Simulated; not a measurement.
# K2SiF6, r2SCAN: a self-consistent calculation at fixed positions

Program: an electronic-structure code (development build), plane waves with its own PAW datasets. The cell is strained, with displaced atoms. It was generated, and needn't be a real material.

## Input

Lengths are in Å, energies in eV and positions fractional. Keys for the starting density, mixing and convergence are left out.

```yaml
crystal:
  lattice:
    - [0.013152, 4.04721, 4.039016]
    - [4.089693, 0.007767, 4.0444]
    - [4.075165, 4.038067, 0.022295]
  atoms:
    - { symbol: K, position: [0.253478, 0.253711, 0.244968] }
    - { symbol: K, position: [0.709087, 0.768547, 0.769011] }
    - { symbol: Si, position: [0.00967, 0.020192, 0.995648] }
    - { symbol: F, position: [0.810167, 0.173629, 0.201723] }
    - { symbol: F, position: [0.191747, 0.778692, 0.228957] }
    - { symbol: F, position: [0.233338, 0.753163, 0.798448] }
    - { symbol: F, position: [0.833443, 0.178862, 0.789745] }
    - { symbol: F, position: [0.230397, 0.176978, 0.793675] }
    - { symbol: F, position: [0.779112, 0.788088, 0.204093] }
kpoints:
  mp_grid: { grid: [4, 4, 4], shift: [0.5, 0.5, 0.5] }
magnetization:
  spin_polarized: false
scf:
  occupations: { method: fermi_dirac, width: 0.0128 }
  lower_state_search: "off"
hamiltonian:
  pseudopotentials: { kind: paw }
  xc: r2scan
basis:
  ecutwfc: 500
```

## Result

- Free energy: -8594.1210 eV per cell, -954.9023 eV per atom (its zero depends on the PAW datasets)
- Energy extrapolated to zero smearing: -8594.1210 eV per cell
- Valence electrons: 64
- k-points at the start of the run: 32
- Spin: not polarised

Electrons near each atom are the smooth valence density's integral over a sphere (radii in Å: K 1.40, Si 1.40, F 0.96). The spheres may overlap, only waves up to 11 Å⁻¹ are summed, and the values aren't ionic charges.

| Atom | Electrons |
|---|---|
| K 1 | 7.82 |
| K 2 | 7.83 |
| Si 3 | 9.79 |
| F 4 | 6.96 |
| F 5 | 6.84 |
| F 6 | 6.77 |
| F 7 | 6.91 |
| F 8 | 6.92 |
| F 9 | 6.78 |

Long-wave Fourier components of the smooth valence density, as the integral over the cell of the density times exp(-iG·r), in electrons:

| h k l | d, Å | Re | Im |
|---|---|---|---|
| 1 1 1 | 4.691 | 13.0 | 0.48 |
| 0 1 0 | 4.679 | 13.9 | 1.71 |
| 1 0 0 | 4.671 | 10.6 | -1.28 |
| 0 0 1 | 4.657 | 12.8 | -0.15 |
| 0 1 1 | 4.076 | 3.59 | 1.21 |
| 1 0 1 | 4.039 | 3.91 | -1.58 |
| 1 1 0 | 4.030 | 2.95 | 0.06 |
| 1 2 1 | 2.876 | 3.53 | -4.20 |
| 1 -1 0 | 2.869 | 4.06 | 5.47 |
| 1 1 2 | 2.868 | 2.99 | 0.29 |
| 2 1 1 | 2.859 | 3.20 | 0.58 |
| 1 0 -1 | 2.856 | 1.56 | 2.86 |
| 0 1 -1 | 2.847 | 2.94 | -0.62 |
| 1 2 2 | 2.458 | -1.16 | -1.91 |

This state isn't known to be the ground state.
